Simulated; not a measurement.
# Bi4S4I4, r2SCAN: a self-consistent calculation at fixed positions

Program: an electronic-structure code (development build), plane waves with its own PAW datasets. The cell is a known structure type with other elements put in, at an estimated volume. It was generated, and needn't be a real material.

## Input

Lengths are in Å, energies in eV and positions fractional. Keys for the starting density, mixing and convergence are left out.

```yaml
crystal:
  lattice:
    - [8.448596, 0.0, 0.0]
    - [0.0, 10.218376, 0.0]
    - [0.0, 0.0, 4.224298]
  atoms:
    - { symbol: Bi, position: [0.138, 0.135, 0.25] }
    - { symbol: Bi, position: [0.862, 0.865, 0.75] }
    - { symbol: Bi, position: [0.638, 0.365, 0.25] }
    - { symbol: Bi, position: [0.362, 0.635, 0.75] }
    - { symbol: S, position: [0.8, 0.04, 0.25] }
    - { symbol: S, position: [0.2, 0.96, 0.75] }
    - { symbol: S, position: [0.3, 0.46, 0.25] }
    - { symbol: S, position: [0.7, 0.54, 0.75] }
    - { symbol: I, position: [0.48, 0.82, 0.25] }
    - { symbol: I, position: [0.52, 0.18, 0.75] }
    - { symbol: I, position: [0.98, 0.68, 0.25] }
    - { symbol: I, position: [0.02, 0.32, 0.75] }
kpoints:
  mp_grid: { grid: [2, 2, 4], shift: [0.5, 0.5, 0.0] }
magnetization:
  spin_polarized: false
scf:
  occupations: { method: fermi_dirac, width: 0.0544 }
  lower_state_search: "off"
hamiltonian:
  pseudopotentials: { kind: paw }
  xc: r2scan
basis:
  ecutwfc: 500
```

## Result

- Free energy: -83382.5744 eV per cell, -6948.5479 eV per atom (its zero depends on the PAW datasets)
- Energy extrapolated to zero smearing: -83382.5744 eV per cell
- Valence electrons: 152
- k-points at the start of the run: 3
- Spin: not polarised

Electrons near each atom are the smooth valence density's integral over a sphere (radii in Å: Bi 1.40, S 1.32, I 1.40). The spheres may overlap, only waves up to 11 Å⁻¹ are summed, and the values aren't ionic charges.

| Atom | Electrons |
|---|---|
| Bi 1 | 12.57 |
| Bi 2 | 12.57 |
| Bi 3 | 12.57 |
| Bi 4 | 12.57 |
| S 5 | 5.17 |
| S 6 | 5.17 |
| S 7 | 5.17 |
| S 8 | 5.17 |
| I 9 | 15.12 |
| I 10 | 15.12 |
| I 11 | 15.12 |
| I 12 | 15.12 |

Long-wave Fourier components of the smooth valence density, as its integral over the cell times exp(-iG·r), in electrons:

| h k l | d, Å | Re | Im |
|---|---|---|---|
| 1 1 0 | 6.511 | 2.45 | 0.00 |
| 1 -1 0 | 6.511 | 2.45 | 0.00 |
| 0 2 0 | 5.109 | -25.2 | 0.00 |
| 1 2 0 | 4.372 | -19.3 | 0.00 |
| 1 -2 0 | 4.372 | 19.3 | 0.00 |
| 2 0 0 | 4.224 | 29.9 | 0.00 |
| 0 1 1 | 3.904 | 11.3 | 0.00 |
| 0 1 -1 | 3.904 | -11.3 | 0.00 |
| 2 1 0 | 3.904 | -37.9 | 0.00 |
| 2 -1 0 | 3.904 | 37.9 | 0.00 |
| 1 1 1 | 3.544 | -8.45 | 0.00 |
| 1 1 -1 | 3.544 | 8.45 | 0.00 |
| 1 -1 1 | 3.544 | -8.45 | 0.00 |
| 1 -1 -1 | 3.544 | 8.45 | 0.00 |

This state isn't known to be the ground state.
